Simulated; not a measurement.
# Br2O2Ge2, r2SCAN: a self-consistent calculation at fixed positions

Program: an electronic-structure code (development build), plane waves with its own PAW datasets. The cell is a known structure type with other elements put in, then strained and with its atoms displaced. It was generated, and needn't be a real material.

## Input

Lengths are in Å, energies in eV and positions fractional. Keys for the starting density, mixing and convergence are left out.

```yaml
crystal:
  lattice:
    - [3.813798, -0.024928, -0.007987]
    - [-0.024928, 3.785131, -0.041528]
    - [-0.016002, -0.083203, 7.512772]
  atoms:
    - { symbol: Br, position: [0.54738, 0.008349, 0.660966] }
    - { symbol: Br, position: [0.004132, 0.505044, 0.371321] }
    - { symbol: O, position: [0.95796, 0.070766, 0.002864] }
    - { symbol: O, position: [0.455954, 0.512635, 0.036083] }
    - { symbol: Ge, position: [0.478758, 0.024204, 0.12806] }
    - { symbol: Ge, position: [0.994434, 0.485967, 0.831606] }
kpoints:
  mp_grid: { grid: [5, 5, 3], shift: [0.0, 0.0, 0.0] }
magnetization:
  spin_polarized: false
scf:
  occupations: { method: fermi_dirac }
  lower_state_search: "off"
hamiltonian:
  pseudopotentials: { kind: paw }
  xc: r2scan
basis:
  ecutwfc: 500
```

## Result

- Free energy: -15326.4589 eV per cell, -2554.4098 eV per atom (its zero depends on the PAW datasets)
- Energy extrapolated to zero smearing: -15326.4071 eV per cell
- Valence electrons: 54
- k-points at the start of the run: 38
- Spin: not polarised

Electrons near each atom are the smooth valence density's integral over a sphere (radii in Å: Br 1.40, O 0.95, Ge 1.40). The spheres may overlap, only waves up to 11 Å⁻¹ are summed, and the values aren't ionic charges.

| Atom | Electrons |
|---|---|
| Br 1 | 6.03 |
| Br 2 | 5.96 |
| O 3 | 5.63 |
| O 4 | 5.63 |
| Ge 5 | 12.74 |
| Ge 6 | 12.47 |

Long-wave Fourier components of the smooth valence density, as its integral over the cell times exp(-iG·r), in electrons:

| h k l | d, Å | Re | Im |
|---|---|---|---|
| 0 0 1 | 7.511 | 19.1 | 1.29 |
| 1 0 0 | 3.813 | 0.41 | -0.03 |
| 0 1 0 | 3.784 | -0.69 | -4.35 |
| 0 0 2 | 3.756 | 1.55 | -3.46 |
| 0 1 -1 | 3.410 | 2.25 | 6.36 |
| 1 0 -1 | 3.406 | 0.05 | -12.9 |
| 1 0 1 | 3.394 | -4.94 | 10.4 |
| 0 1 1 | 3.350 | 2.06 | -12.6 |
| 1 -1 0 | 2.704 | -15.0 | 2.65 |
| 0 1 -2 | 2.696 | 4.23 | 18.0 |
| 1 0 -2 | 2.682 | -1.78 | -22.5 |
| 1 0 2 | 2.670 | -4.30 | 21.7 |
| 1 1 0 | 2.669 | -13.9 | 0.07 |
| 0 1 2 | 2.637 | 2.60 | -19.6 |

This state isn't known to be the ground state.
